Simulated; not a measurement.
# Au2Ba2Hf2, PBE: a self-consistent calculation at fixed positions

Program: an electronic-structure code (development build), plane waves with its own PAW datasets. The cell is a known structure type with other elements put in, at an estimated volume. It was generated, and needn't be a real material.

## Input

Lengths are in Å, energies in eV and positions fractional. Keys for the starting density, mixing and convergence are left out.

```yaml
crystal:
  lattice:
    - [4.626068, 0.0, 0.0]
    - [0.0, 4.626068, 0.0]
    - [0.0, 0.0, 8.089377]
  atoms:
    - { symbol: Au, position: [0.0, 0.0, 0.0] }
    - { symbol: Au, position: [0.5, 0.5, 0.0] }
    - { symbol: Ba, position: [0.0, 0.5, 0.168] }
    - { symbol: Ba, position: [0.5, 0.0, 0.832] }
    - { symbol: Hf, position: [0.0, 0.5, 0.688] }
    - { symbol: Hf, position: [0.5, 0.0, 0.312] }
kpoints:
  mp_grid: { grid: [4, 4, 3], shift: [0.0, 0.0, 0.5] }
magnetization:
  spin_polarized: false
scf:
  occupations: { method: fermi_dirac }
  lower_state_search: "off"
hamiltonian:
  pseudopotentials: { kind: paw }
  xc: pbe
basis:
  ecutwfc: 420
```

## Result

- Free energy: -69631.1982 eV per cell, -11605.1997 eV per atom (its zero depends on the PAW datasets)
- Energy extrapolated to zero smearing: -69631.0174 eV per cell
- Valence electrons: 110
- k-points at the start of the run: 12
- Spin: not polarised

Electrons near each atom are the smooth valence density's integral over a sphere (radii in Å: Au 1.40, Ba 1.40, Hf 1.40). The spheres may overlap, only waves up to 11 Å⁻¹ are summed, and the values aren't ionic charges.

| Atom | Electrons |
|---|---|
| Au 1 | 18.19 |
| Au 2 | 18.19 |
| Ba 3 | 7.80 |
| Ba 4 | 7.80 |
| Hf 5 | 23.62 |
| Hf 6 | 23.62 |

Long-wave Fourier components of the smooth valence density, as its integral over the cell times exp(-iG·r), in electrons:

| h k l | d, Å | Re | Im |
|---|---|---|---|
| 0 0 1 | 8.089 | 25.3 | 0.00 |
| 0 0 2 | 4.045 | -5.44 | 0.00 |
| 0 1 1 | 4.016 | 0.00 | -28.1 |
| 0 1 -1 | 4.016 | 0.00 | 28.1 |
| 1 0 1 | 4.016 | 0.00 | 28.1 |
| 1 0 -1 | 4.016 | 0.00 | -28.1 |
| 1 1 0 | 3.271 | -19.0 | 0.00 |
| 1 -1 0 | 3.271 | -19.0 | 0.00 |
| 0 1 2 | 3.045 | 0.00 | 30.5 |
| 0 1 -2 | 3.045 | 0.00 | -30.5 |
| 1 0 2 | 3.045 | 0.00 | -30.5 |
| 1 0 -2 | 3.045 | 0.00 | 30.5 |
| 1 1 1 | 3.033 | 33.2 | 0.00 |
| 1 1 -1 | 3.033 | 33.2 | 0.00 |

This state isn't known to be the ground state.
